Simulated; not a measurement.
# P2Cu2Th, HSE06 with spin-orbit coupling: a self-consistent calculation at fixed positions

Program: an electronic-structure code (development build), plane waves with its own PAW datasets. The cell is strained, with displaced atoms. It was generated, and needn't be a real material.

## Input

Lengths are in Å, energies in eV and positions fractional. Keys for the starting density, mixing and convergence are left out.

```yaml
crystal:
  lattice:
    - [2.01696, 3.484774, -0.007082]
    - [-2.023275, 3.48842, -0.014489]
    - [0.011896, -0.020002, 6.48498]
  atoms:
    - { symbol: P, position: [0.349568, 0.343883, 0.263604] }
    - { symbol: P, position: [0.803486, 0.575306, 0.743365] }
    - { symbol: Cu, position: [0.382931, 0.328274, 0.595227], spin: 1, spin_axis: [0.00183, -0.00308, 0.99999] }
    - { symbol: Cu, position: [0.681006, 0.672873, 0.33686], spin: 1, spin_axis: [0.00183, -0.00308, 0.99999] }
    - { symbol: Th, position: [0.039511, 0.915259, 0.011077] }
kpoints:
  mp_grid: { grid: [3, 3, 2], shift: [0, 0, 0] }
magnetization:
  noncollinear: true
  spin_orbit: true
scf:
  occupations: { method: fermi_dirac }
hamiltonian:
  pseudopotentials: { kind: paw_fr }
  xc: hse06
basis:
  ecutwfc: 420
```

## Result

The hybrid ran on the mesh above. Its free energy and density were then corrected to a 5×5×3 mesh, by adding the change that a PBE run showed between the two meshes.

- Free energy: -28031.7777 eV per cell, -5606.3555 eV per atom (its zero depends on the PAW datasets)
- Valence electrons: 60
- k-points at the start of the run: 18
- Spin: spinor wavefunctions, with every site's spin moment under 0.01 μB

Electrons near each atom are the smooth valence density's integral over a sphere (radii in Å: P 1.39, Cu 1.40, Th 1.40). The spheres may overlap, only waves up to 11 Å⁻¹ are summed, and the values aren't ionic charges.

| Atom | Electrons |
|---|---|
| P 1 | 5.09 |
| P 2 | 4.78 |
| Cu 3 | 18.75 |
| Cu 4 | 18.73 |
| Th 5 | 8.59 |

Long-wave Fourier components of the smooth valence density, as its integral over the cell times exp(-iG·r), in electrons:

| h k l | d, Å | Re | Im |
|---|---|---|---|
| 0 0 1 | 6.485 | -15.4 | -5.78 |
| 0 1 0 | 3.498 | -13.8 | 1.75 |
| 1 0 0 | 3.493 | -13.7 | 2.78 |
| 1 1 0 | 3.486 | -11.0 | 4.79 |
| 0 0 2 | 3.242 | -1.32 | -1.13 |
| 0 1 -1 | 3.087 | -3.39 | 5.03 |
| 1 1 -1 | 3.079 | 26.3 | -9.36 |
| 1 0 1 | 3.075 | 29.7 | 1.06 |
| 1 0 -1 | 3.075 | 2.61 | -0.31 |
| 0 1 1 | 3.071 | 29.0 | 7.23 |
| 1 1 1 | 3.063 | -3.53 | -0.08 |
| 0 1 -2 | 2.386 | 24.2 | -8.21 |
| 1 1 -2 | 2.382 | -15.2 | 14.1 |
| 1 0 2 | 2.377 | -17.2 | -5.47 |

This state isn't known to be the ground state.
